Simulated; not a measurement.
# FGe2, a composed functional: a self-consistent calculation at fixed positions

Program: an electronic-structure code (development build), plane waves with its own PAW datasets. The cell is a known structure type with other elements put in, then strained and with its atoms displaced. It was generated, and needn't be a real material.

## Input

Lengths are in Å, energies in eV and positions fractional. Keys for the starting density, mixing and convergence are left out.

```yaml
crystal:
  lattice:
    - [-0.012209, 3.195155, -0.020414]
    - [3.264328, -0.012209, 0.025922]
    - [1.591237, 1.618896, -4.338437]
  atoms:
    - { symbol: F, position: [0.956876, 0.957831, 0.047131] }
    - { symbol: Ge, position: [0.294889, 0.304178, 0.360606] }
    - { symbol: Ge, position: [0.662043, 0.677417, 0.656833] }
kpoints:
  mp_grid: { grid: [6, 6, 4], shift: [0.5, 0.0, 0.0] }
magnetization:
  spin_polarized: false
scf:
  occupations: { method: fermi_dirac }
  lower_state_search: "off"
hamiltonian:
  pseudopotentials: { kind: paw }
  xc: { exchange: { slater: 0.6, pbe: 0.4 }, correlation: lyp }
basis:
  ecutwfc: 420
```

## Result

- Free energy: -9245.5323 eV per cell, -3081.8441 eV per atom (its zero depends on the PAW datasets)
- Energy extrapolated to zero smearing: -9245.5160 eV per cell
- Valence electrons: 35
- k-points at the start of the run: 72
- Spin: not polarised

Electrons near each atom are the smooth valence density's integral over a sphere (radii in Å: F 0.96, Ge 1.40). The spheres may overlap, only waves up to 11 Å⁻¹ are summed, and the values aren't ionic charges.

| Atom | Electrons |
|---|---|
| F 1 | 6.62 |
| Ge 2 | 12.84 |
| Ge 3 | 12.84 |

Long-wave Fourier components of the smooth valence density, as its integral over the cell times exp(-iG·r), in electrons:

| h k l | d, Å | Re | Im |
|---|---|---|---|
| 0 0 1 | 4.340 | -7.58 | -1.06 |
| 0 1 0 | 3.071 | -2.19 | 1.00 |
| 0 1 1 | 3.039 | -4.33 | -0.20 |
| 1 0 1 | 3.011 | -3.96 | -0.89 |
| 1 0 0 | 2.986 | -2.45 | 0.40 |
| 1 -1 0 | 2.292 | 20.6 | 1.28 |
| 1 1 1 | 2.275 | 20.1 | 3.26 |
| 0 1 -1 | 2.183 | 18.7 | 4.01 |
| 0 0 2 | 2.170 | -0.65 | -1.98 |
| 1 0 2 | 2.158 | 19.5 | -0.96 |
| 0 1 2 | 2.148 | 19.4 | -2.17 |
| 1 0 -1 | 2.131 | 18.3 | 5.10 |
| 1 -1 1 | 2.044 | -5.16 | -1.37 |
| 1 1 0 | 2.017 | -6.39 | 0.13 |

This state isn't known to be the ground state.
